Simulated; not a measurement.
# Rh2La2, a composed functional: a self-consistent calculation at fixed positions

Program: an electronic-structure code (development build), plane waves with its own PAW datasets. The cell is a known structure type with other elements put in, at an estimated volume. It was generated, and needn't be a real material.

## Input

Lengths are in Å, energies in eV and positions fractional. Keys for the starting density, mixing and convergence are left out.

```yaml
crystal:
  lattice:
    - [4.878401, 0.0, 0.0]
    - [0.0, 4.878401, 0.0]
    - [0.0, 0.0, 3.920958]
  atoms:
    - { symbol: Rh, position: [0.0, 0.0, 0.0] }
    - { symbol: La, position: [0.0, 0.5, 0.5] }
    - { symbol: La, position: [0.5, 0.0, 0.5] }
    - { symbol: Rh, position: [0.5, 0.5, 0.0] }
kpoints:
  mp_grid: { grid: [4, 4, 5], shift: [0.5, 0.5, 0.0] }
magnetization:
  spin_polarized: false
scf:
  occupations: { method: fermi_dirac }
  lower_state_search: "off"
hamiltonian:
  pseudopotentials: { kind: paw }
  xc: { exchange: rpbe, correlation: lda }
basis:
  ecutwfc: 420
```

## Result

- Free energy: -25573.4042 eV per cell, -6393.3511 eV per atom (its zero depends on the PAW datasets)
- Energy extrapolated to zero smearing: -25573.3548 eV per cell
- Valence electrons: 56
- k-points at the start of the run: 9
- Spin: not polarised

Electrons near each atom are the smooth valence density's integral over a sphere (radii in Å: Rh 1.40, La 1.40). The spheres may overlap, only waves up to 11 Å⁻¹ are summed, and the values aren't ionic charges.

| Atom | Electrons |
|---|---|
| Rh 1 | 16.24 |
| La 2 | 8.35 |
| La 3 | 8.35 |
| Rh 4 | 16.24 |

Long-wave Fourier components of the smooth valence density, as the integral over the cell of the density times exp(-iG·r), in electrons:

| h k l | d, Å | Re | Im |
|---|---|---|---|
| 0 0 1 | 3.921 | 14.3 | 0.00 |
| 1 1 0 | 3.450 | 14.0 | 0.00 |
| 1 -1 0 | 3.450 | 14.0 | 0.00 |
| 1 1 1 | 2.590 | 24.8 | 0.00 |
| 1 1 -1 | 2.590 | 24.8 | 0.00 |
| 1 -1 1 | 2.590 | 24.8 | 0.00 |
| 1 -1 -1 | 2.590 | 24.8 | 0.00 |
| 0 2 0 | 2.439 | 22.8 | 0.00 |
| 2 0 0 | 2.439 | 22.8 | 0.00 |
| 0 2 1 | 2.071 | 10.6 | 0.00 |
| 0 2 -1 | 2.071 | 10.6 | 0.00 |
| 2 0 1 | 2.071 | 10.6 | 0.00 |
| 2 0 -1 | 2.071 | 10.6 | 0.00 |
| 0 0 2 | 1.960 | 15.4 | 0.00 |

This state isn't known to be the ground state.
